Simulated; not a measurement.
# OCBH5, PBE: a self-consistent calculation at fixed positions

Program: an electronic-structure code (development build), plane waves with its own PAW datasets. The system is an isolated atom, molecule or cluster in a periodic box.

## Input

Lengths are in Å, energies in eV and positions fractional. Keys for the starting density, mixing and convergence are left out.

```yaml
crystal:
  lattice:
    - [13.405165, 0.0, 0.0]
    - [0.0, 13.491485, 0.0]
    - [0.0, 0.0, 14.07953]
  atoms:
    - { symbol: O, position: [0.481781965, 0.545814743, 0.394719132] }
    - { symbol: C, position: [0.517146974, 0.463988168, 0.451004185] }
    - { symbol: B, position: [0.548135058, 0.509336433, 0.5565765] }
    - { symbol: H, position: [0.41457602, 0.555963593, 0.410362935] }
    - { symbol: H, position: [0.460581387, 0.411923531, 0.461026875] }
    - { symbol: H, position: [0.580096756, 0.424511899, 0.412118791] }
    - { symbol: H, position: [0.534681222, 0.588076469, 0.571589504] }
    - { symbol: H, position: [0.58542398, 0.452282507, 0.605280868] }
kpoints:
  mp_grid: { grid: [1, 1, 1], shift: [0.0, 0.0, 0.0] }
magnetization:
  spin_polarized: false
scf:
  occupations: { method: fermi_dirac }
  lower_state_search: "off"
hamiltonian:
  pseudopotentials: { kind: paw }
  xc: pbe
basis:
  ecutwfc: 420
```

## Result

- Free energy: -1052.0304 eV per cell, -131.5038 eV per atom (its zero depends on the PAW datasets)
- Energy extrapolated to zero smearing: -1052.0304 eV per cell
- Valence electrons: 18
- k-points at the start of the run: 1
- Spin: not polarised

Electrons near each atom are the smooth valence density's integral over a sphere (radii in Å: O 0.95, C 1.06, B 1.15, H 0.66). The spheres may overlap, only waves up to 11 Å⁻¹ are summed, and the values aren't ionic charges.

| Atom | Electrons |
|---|---|
| O 1 | 5.98 |
| C 2 | 4.63 |
| B 3 | 3.33 |
| H 4 | 1.14 |
| H 5 | 0.94 |
| H 6 | 0.81 |
| H 7 | 0.87 |
| H 8 | 0.84 |

Long-wave Fourier components of the smooth valence density, as its integral over the cell times exp(-iG·r), in electrons:

| h k l | d, Å | Re | Im |
|---|---|---|---|
| 0 0 1 | 14.079 | -15.3 | -4.11 |
| 0 1 0 | 13.492 | -16.7 | 0.65 |
| 1 0 0 | 13.405 | -17.0 | 1.14 |
| 0 1 1 | 9.741 | 14.7 | 3.50 |
| 0 1 -1 | 9.741 | 13.6 | -4.18 |
| 1 0 1 | 9.709 | 13.4 | 3.00 |
| 1 0 -1 | 9.709 | 15.5 | -5.09 |
| 1 1 0 | 9.509 | 16.3 | -1.76 |
| 1 -1 0 | 9.509 | 15.3 | -0.36 |
| 1 1 1 | 7.880 | -13.3 | -2.67 |
| 1 1 -1 | 7.880 | -14.2 | 5.39 |
| 1 -1 1 | 7.880 | -11.5 | -2.94 |
| 1 -1 -1 | 7.880 | -14.5 | 4.12 |
| 0 0 2 | 7.040 | 8.52 | 6.35 |

This state isn't known to be the ground state.
